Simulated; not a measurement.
# NaScF2, ωPBEh: a self-consistent calculation at fixed positions

Program: an electronic-structure code (development build), plane waves with its own PAW datasets. The cell is a known structure type with other elements put in, at an estimated volume. It was generated, and needn't be a real material.

## Input

Lengths are in Å, energies in eV and positions fractional. Keys for the starting density, mixing and convergence are left out.

```yaml
crystal:
  lattice:
    - [1.718266, 2.97612, 0.0]
    - [-1.718266, 2.97612, 0.0]
    - [-1.718266, 0.992037, 5.617036]
  atoms:
    - { symbol: Na, position: [0.5, 0.0, 0.5] }
    - { symbol: Sc, position: [0.0, 0.0, 0.0] }
    - { symbol: F, position: [0.264, 0.472, 0.792] }
    - { symbol: F, position: [0.736, 0.528, 0.208] }
kpoints:
  mp_grid: { grid: [4, 4, 2], shift: [0, 0, 0] }
magnetization:
  spin_polarized: false
scf:
  occupations: { method: cold, width: 0.0488 }
hamiltonian:
  pseudopotentials: { kind: paw }
  xc: wpbeh
basis:
  ecutwfc: 420
```

## Result

The hybrid ran on the mesh above. Its free energy and density were then corrected to a 6×6×3 mesh, by adding the change that a PBE run showed between the two meshes.

- Free energy: -5243.6334 eV per cell, -1310.9084 eV per atom (its zero depends on the PAW datasets)
- Valence electrons: 34
- k-points at the start of the run: 14
- Spin: not polarised

Electrons near each atom are the smooth valence density's integral over a sphere (radii in Å: Na 1.40, Sc 1.40, F 0.96). The spheres may overlap, only waves up to 11 Å⁻¹ are summed, and the values aren't ionic charges.

| Atom | Electrons |
|---|---|
| Na 1 | 8.32 |
| Sc 2 | 9.56 |
| F 3 | 6.74 |
| F 4 | 6.74 |

Long-wave Fourier components of the smooth valence density, as its integral over the cell times exp(-iG·r), in electrons:

| h k l | d, Å | Re | Im |
|---|---|---|---|
| 0 0 1 | 5.617 | 4.43 | 0.00 |
| 0 1 1 | 2.931 | -1.35 | 0.00 |
| 1 0 0 | 2.931 | -1.35 | 0.00 |
| 1 1 0 | 2.931 | -1.35 | 0.00 |
| 0 0 2 | 2.808 | 3.29 | 0.00 |
| 1 1 1 | 2.806 | 2.05 | 0.00 |
| 0 1 0 | 2.806 | 2.09 | 0.00 |
| 1 0 -1 | 2.806 | 2.05 | 0.00 |
| 1 1 -1 | 2.431 | 20.3 | 0.00 |
| 0 1 2 | 2.431 | 20.2 | 0.00 |
| 1 0 1 | 2.431 | 20.3 | 0.00 |
| 1 1 2 | 2.231 | -4.73 | 0.00 |
| 0 1 -1 | 2.231 | -4.67 | 0.00 |
| 1 0 -2 | 2.231 | -4.73 | 0.00 |

This state isn't known to be the ground state.
